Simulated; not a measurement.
# Cr8As6, PBE: a self-consistent calculation at fixed positions

Program: an electronic-structure code (development build), plane waves with its own PAW datasets. The cell is strained, with displaced atoms. It was generated, and needn't be a real material.

## Input

Lengths are in Å, energies in eV and positions fractional. Keys for the starting density, mixing and convergence are left out.

```yaml
crystal:
  lattice:
    - [0.042729, 3.557061, -0.052634]
    - [6.525518, -1.699105, 0.032108]
    - [1.94509, 0.158806, -9.174309]
  atoms:
    - { symbol: Cr, position: [0.678128, 0.337485, 0.547235] }
    - { symbol: As, position: [0.798741, 0.64988, 0.64458] }
    - { symbol: Cr, position: [0.40565, 0.891978, 0.717476] }
    - { symbol: As, position: [0.354302, 0.770861, 0.9659] }
    - { symbol: Cr, position: [0.004414, 0.017142, 0.492005] }
    - { symbol: Cr, position: [0.639301, 0.159305, 0.281551] }
    - { symbol: As, position: [0.661094, 0.278972, 0.002797] }
    - { symbol: Cr, position: [0.429258, 0.709844, 0.447551] }
    - { symbol: As, position: [0.974577, 0.862971, 0.276325] }
    - { symbol: As, position: [0.239109, 0.395211, 0.354892] }
    - { symbol: As, position: [0.154605, 0.145475, 0.730869] }
    - { symbol: Cr, position: [0.03076, 0.989054, 0.996854] }
    - { symbol: Cr, position: [0.260559, 0.469424, 0.81332] }
    - { symbol: Cr, position: [0.836955, 0.567373, 0.184268] }
kpoints:
  mp_grid: { grid: [5, 3, 2], shift: [0.0, 0.5, 0.5] }
magnetization:
  spin_polarized: false
scf:
  occupations: { method: fermi_dirac }
  lower_state_search: "off"
hamiltonian:
  pseudopotentials: { kind: paw }
  xc: pbe
basis:
  ecutwfc: 420
```

## Result

- Free energy: -56155.9041 eV per cell, -4011.1360 eV per atom (its zero depends on the PAW datasets)
- Energy extrapolated to zero smearing: -56155.5101 eV per cell
- Valence electrons: 202
- k-points at the start of the run: 15
- Spin: not polarised

Electrons near each atom are the smooth valence density's integral over a sphere (radii in Å: Cr 1.40, As 1.40). The spheres may overlap, only waves up to 11 Å⁻¹ are summed, and the values aren't ionic charges.

| Atom | Electrons |
|---|---|
| Cr 1 | 13.51 |
| As 2 | 14.59 |
| Cr 3 | 13.86 |
| As 4 | 14.51 |
| Cr 5 | 13.62 |
| Cr 6 | 13.45 |
| As 7 | 14.10 |
| Cr 8 | 13.67 |
| As 9 | 14.54 |
| As 10 | 14.56 |
| As 11 | 14.62 |
| Cr 12 | 13.71 |
| Cr 13 | 13.45 |
| Cr 14 | 13.47 |

Long-wave Fourier components of the smooth valence density, as its integral over the cell times exp(-iG·r), in electrons:

| h k l | d, Å | Re | Im |
|---|---|---|---|
| 0 0 1 | 9.173 | -13.5 | 2.09 |
| 0 1 0 | 6.405 | 5.93 | 3.38 |
| 0 1 1 | 5.848 | 3.07 | 3.17 |
| 0 1 -1 | 4.807 | 6.07 | -2.38 |
| 0 0 2 | 4.587 | -1.57 | 7.65 |
| 0 1 2 | 4.156 | 10.5 | 0.81 |
| 1 0 0 | 3.441 | 4.58 | -3.94 |
| 0 1 -2 | 3.411 | -0.13 | -0.78 |
| 1 -1 0 | 3.410 | 7.86 | -10.4 |
| 1 0 1 | 3.315 | 22.5 | -14.9 |
| 0 2 1 | 3.238 | 3.52 | 5.80 |
| 1 -1 -1 | 3.225 | -7.92 | -8.79 |
| 0 2 0 | 3.203 | -5.03 | 7.22 |
| 1 -1 1 | 3.169 | -23.2 | -2.51 |

This state isn't known to be the ground state.
